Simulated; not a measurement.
# Sb4Zr4Pd4, r2SCAN: a self-consistent calculation at fixed positions

Program: an electronic-structure code (development build), plane waves with its own PAW datasets. The cell is strained, with displaced atoms. It was generated, and needn't be a real material.

## Input

Lengths are in Å, energies in eV and positions fractional. Keys for the starting density, mixing and convergence are left out.

```yaml
crystal:
  lattice:
    - [6.606925, -0.020935, 0.075151]
    - [-0.013177, 4.167201, 0.03138]
    - [0.086798, 0.057581, 7.671266]
  atoms:
    - { symbol: Sb, position: [0.242284, 0.275696, 0.091277] }
    - { symbol: Sb, position: [0.253602, 0.779841, 0.601955] }
    - { symbol: Sb, position: [0.739847, 0.271758, 0.384047] }
    - { symbol: Sb, position: [0.73945, 0.77683, 0.906649] }
    - { symbol: Zr, position: [0.522399, 0.251202, 0.701286] }
    - { symbol: Zr, position: [0.997644, 0.766847, 0.20342] }
    - { symbol: Zr, position: [0.042291, 0.298918, 0.806008] }
    - { symbol: Zr, position: [0.471299, 0.744066, 0.326681] }
    - { symbol: Pd, position: [0.673577, 0.274543, 0.06678] }
    - { symbol: Pd, position: [0.878832, 0.782871, 0.585162] }
    - { symbol: Pd, position: [0.167222, 0.211632, 0.437327] }
    - { symbol: Pd, position: [0.344468, 0.719592, 0.936922] }
kpoints:
  mp_grid: { grid: [3, 4, 3], shift: [0.0, 0.0, 0.5] }
magnetization:
  spin_polarized: false
scf:
  occupations: { method: fermi_dirac, width: 0.1469 }
  lower_state_search: "off"
hamiltonian:
  pseudopotentials: { kind: paw }
  xc: r2scan
basis:
  ecutwfc: 500
```

## Result

- Free energy: -70724.8713 eV per cell, -5893.7393 eV per atom (its zero depends on the PAW datasets)
- Energy extrapolated to zero smearing: -70724.6771 eV per cell
- Valence electrons: 180
- k-points at the start of the run: 19
- Spin: not polarised

Electrons near each atom are the smooth valence density's integral over a sphere (radii in Å: Sb 1.40, Zr 1.40, Pd 1.40). The spheres may overlap, only waves up to 11 Å⁻¹ are summed, and the values aren't ionic charges.

| Atom | Electrons |
|---|---|
| Sb 1 | 13.78 |
| Sb 2 | 13.93 |
| Sb 3 | 13.57 |
| Sb 4 | 13.66 |
| Zr 5 | 10.14 |
| Zr 6 | 10.16 |
| Zr 7 | 10.23 |
| Zr 8 | 10.25 |
| Pd 9 | 17.79 |
| Pd 10 | 17.66 |
| Pd 11 | 17.82 |
| Pd 12 | 17.88 |

Long-wave Fourier components of the smooth valence density, as its integral over the cell times exp(-iG·r), in electrons:

| h k l | d, Å | Re | Im |
|---|---|---|---|
| 0 0 1 | 7.669 | 1.17 | 1.50 |
| 1 0 0 | 6.606 | 1.80 | -4.92 |
| 1 0 1 | 5.062 | -16.0 | 4.86 |
| 1 0 -1 | 4.950 | -19.3 | 3.25 |
| 0 1 0 | 4.167 | 0.09 | 0.27 |
| 0 0 2 | 3.835 | 25.2 | 0.33 |
| 0 1 1 | 3.685 | -29.7 | 0.00 |
| 0 1 -1 | 3.638 | 8.86 | -2.65 |
| 1 -1 0 | 3.535 | 2.02 | -1.51 |
| 1 1 0 | 3.514 | 7.33 | 1.67 |
| 1 0 2 | 3.350 | -4.17 | -11.0 |
| 2 0 0 | 3.303 | -31.2 | -2.56 |
| 1 0 -2 | 3.284 | 1.00 | 2.66 |
| 1 1 1 | 3.225 | -1.98 | -2.57 |

This state isn't known to be the ground state.
